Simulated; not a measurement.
# Al4C3, PBE: a self-consistent calculation at fixed positions

Program: an electronic-structure code (development build), plane waves with its own PAW datasets. The cell is strained, with displaced atoms. It was generated, and needn't be a real material.

## Input

Lengths are in Å, energies in eV and positions fractional. Keys for the starting density, mixing and convergence are left out.

```yaml
crystal:
  lattice:
    - [-0.046403, -1.614801, 2.76547]
    - [0.652063, -1.527667, -2.797479]
    - [8.361596, 0.086245, -0.08689]
  atoms:
    - { symbol: Al, position: [0.291917, 0.597618, 0.118882] }
    - { symbol: C, position: [0.233171, 0.443767, 0.341594] }
    - { symbol: Al, position: [0.82685, 0.729758, 0.397892] }
    - { symbol: Al, position: [0.68715, 0.408769, 0.878956] }
    - { symbol: C, position: [0.808362, 0.597605, 0.64957] }
    - { symbol: C, position: [0.049074, 0.001151, 0.995239] }
    - { symbol: Al, position: [0.113508, 0.250923, 0.602179] }
kpoints:
  mp_grid: { grid: [7, 7, 3], shift: [0.5, 0.0, 0.5] }
magnetization:
  spin_polarized: false
scf:
  occupations: { method: fermi_dirac }
  lower_state_search: "off"
hamiltonian:
  pseudopotentials: { kind: paw }
  xc: pbe
basis:
  ecutwfc: 420
```

## Result

- Free energy: -2902.0045 eV per cell, -414.5721 eV per atom (its zero depends on the PAW datasets)
- Energy extrapolated to zero smearing: -2902.0044 eV per cell
- Valence electrons: 24
- k-points at the start of the run: 74
- Spin: not polarised

Electrons near each atom are the smooth valence density's integral over a sphere (radii in Å: Al 1.40, C 1.06). The spheres may overlap, only waves up to 11 Å⁻¹ are summed, and the values aren't ionic charges.

| Atom | Electrons |
|---|---|
| Al 1 | 3.04 |
| C 2 | 4.31 |
| Al 3 | 3.58 |
| Al 4 | 3.03 |
| C 5 | 4.31 |
| C 6 | 4.05 |
| Al 7 | 3.53 |

Long-wave Fourier components of the smooth valence density, as its integral over the cell times exp(-iG·r), in electrons:

| h k l | d, Å | Re | Im |
|---|---|---|---|
| 0 0 1 | 8.153 | -0.96 | 0.01 |
| 0 0 2 | 4.077 | 1.64 | 0.08 |
| 0 1 1 | 2.782 | 3.25 | 0.02 |
| 1 -1 0 | 2.778 | 3.80 | -0.70 |
| 1 0 0 | 2.747 | 3.48 | -0.85 |
| 1 -1 -1 | 2.744 | -3.00 | -0.72 |
| 0 1 0 | 2.732 | -2.44 | 0.56 |
| 0 0 3 | 2.718 | 6.75 | 0.61 |
| 1 0 1 | 2.676 | -2.64 | -0.21 |
| 0 1 2 | 2.544 | 5.07 | -0.17 |
| 1 0 -1 | 2.535 | 4.52 | -1.25 |
| 1 -1 1 | 2.528 | 4.51 | -0.54 |
| 1 -1 -2 | 2.454 | 4.70 | -0.97 |
| 0 1 -1 | 2.434 | 4.99 | -0.66 |

This state isn't known to be the ground state.
